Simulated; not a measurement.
# CH4, PBE0: a self-consistent calculation at fixed positions

Program: an electronic-structure code (development build), plane waves with its own PAW datasets. The system is an isolated atom, molecule or cluster in a periodic box.

## Input

Lengths are in Å, energies in eV and positions fractional. Keys for the starting density, mixing and convergence are left out.

```yaml
crystal:
  lattice:
    - [12.44363, 0.0, 0.0]
    - [0.0, 12.673222, 0.0]
    - [0.0, 0.0, 12.646438]
  atoms:
    - { symbol: C, position: [0.504723241, 0.504718705, 0.489378583] }
    - { symbol: H, position: [0.488635883, 0.518236964, 0.565503814] }
    - { symbol: H, position: [0.558422334, 0.566422103, 0.457919722] }
    - { symbol: H, position: [0.441577666, 0.500663768, 0.434496186] }
    - { symbol: H, position: [0.551037009, 0.433577897, 0.478862271] }
kpoints:
  mp_grid: { grid: [1, 1, 1], shift: [0, 0, 0] }
magnetization:
  spin_polarized: false
scf:
  occupations: { method: fermi_dirac }
hamiltonian:
  pseudopotentials: { kind: paw }
  xc: pbe0
basis:
  ecutwfc: 420
```

## Result

- Free energy: -315.7205 eV per cell, -63.1441 eV per atom (its zero depends on the PAW datasets)
- Valence electrons: 8
- k-points at the start of the run: 1
- Spin: not polarised

Electrons near each atom are the smooth valence density's integral over a sphere (radii in Å: C 1.06, H 0.66). The spheres may overlap, only waves up to 11 Å⁻¹ are summed, and the values aren't ionic charges.

| Atom | Electrons |
|---|---|
| C 1 | 4.76 |
| H 2 | 1.00 |
| H 3 | 0.86 |
| H 4 | 0.92 |
| H 5 | 0.89 |

Long-wave Fourier components of the smooth valence density, as its integral over the cell times exp(-iG·r), in electrons:

| h k l | d, Å | Re | Im |
|---|---|---|---|
| 0 1 0 | 12.673 | -7.62 | 0.23 |
| 0 0 1 | 12.646 | -7.59 | -0.64 |
| 1 0 0 | 12.444 | -7.60 | 0.35 |
| 0 1 1 | 8.952 | 7.24 | 0.39 |
| 0 1 -1 | 8.952 | 7.20 | -0.80 |
| 1 1 0 | 8.879 | 7.23 | -0.51 |
| 1 -1 0 | 8.879 | 7.25 | -0.07 |
| 1 0 1 | 8.870 | 7.24 | 0.22 |
| 1 0 -1 | 8.870 | 7.18 | -0.93 |
| 1 1 1 | 7.267 | -6.89 | -0.02 |
| 1 1 -1 | 7.267 | -6.83 | 1.01 |
| 1 -1 1 | 7.267 | -6.88 | -0.45 |
| 1 -1 -1 | 7.267 | -6.88 | 0.66 |
| 0 2 0 | 6.337 | 6.57 | -0.42 |

This state isn't known to be the ground state.
